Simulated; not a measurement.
# AgNMn3, PBEsol: a self-consistent calculation at fixed positions

Program: an electronic-structure code (development build), plane waves with its own PAW datasets. The cell is strained, with displaced atoms. It was generated, and needn't be a real material.

## Input

Lengths are in Å, energies in eV and positions fractional. Keys for the starting density, mixing and convergence are left out.

```yaml
crystal:
  lattice:
    - [4.022248, -0.003249, 0.010842]
    - [-0.003249, 4.016828, 0.003224]
    - [0.010842, 0.003224, 4.023733]
  atoms:
    - { symbol: Ag, position: [0.985467, 0.007732, 0.992237] }
    - { symbol: "N", position: [0.517837, 0.53552, 0.478127] }
    - { symbol: Mn, position: [0.006936, 0.473645, 0.489215] }
    - { symbol: Mn, position: [0.526752, 0.017564, 0.497995] }
    - { symbol: Mn, position: [0.529043, 0.50719, 0.001163] }
kpoints:
  mp_grid: { grid: [5, 5, 5], shift: [0.0, 0.5, 0.0] }
magnetization:
  spin_polarized: false
scf:
  occupations: { method: fermi_dirac, width: 0.1137 }
  lower_state_search: "off"
hamiltonian:
  pseudopotentials: { kind: paw }
  xc: pbesol
basis:
  ecutwfc: 420
```

## Result

- Free energy: -19505.5437 eV per cell, -3901.1087 eV per atom (its zero depends on the PAW datasets)
- Energy extrapolated to zero smearing: -19505.3422 eV per cell
- Valence electrons: 69
- k-points at the start of the run: 63
- Spin: not polarised

Electrons near each atom are the smooth valence density's integral over a sphere (radii in Å: Ag 1.40, N 1.02, Mn 1.40). The spheres may overlap, only waves up to 11 Å⁻¹ are summed, and the values aren't ionic charges.

| Atom | Electrons |
|---|---|
| Ag 1 | 18.19 |
| N 2 | 4.99 |
| Mn 3 | 14.64 |
| Mn 4 | 14.69 |
| Mn 5 | 14.68 |

Long-wave Fourier components of the smooth valence density, as its integral over the cell times exp(-iG·r), in electrons:

| h k l | d, Å | Re | Im |
|---|---|---|---|
| 0 0 1 | 4.024 | -0.94 | -0.88 |
| 1 0 0 | 4.022 | -0.67 | 5.51 |
| 0 1 0 | 4.017 | -0.81 | -2.64 |
| 1 0 1 | 2.852 | 5.16 | 1.88 |
| 0 1 1 | 2.845 | 4.98 | 3.58 |
| 1 -1 0 | 2.845 | 5.20 | 3.34 |
| 0 1 -1 | 2.841 | 4.96 | 0.28 |
| 1 1 0 | 2.840 | 5.21 | -1.27 |
| 1 0 -1 | 2.837 | 5.13 | 0.77 |
| 1 -1 1 | 2.326 | 32.9 | -1.62 |
| 1 1 1 | 2.326 | 32.5 | -1.21 |
| 1 -1 -1 | 2.320 | 32.6 | -3.08 |
| 1 1 -1 | 2.315 | 32.7 | -2.72 |
| 0 0 2 | 2.012 | 32.8 | 2.46 |

This state isn't known to be the ground state.
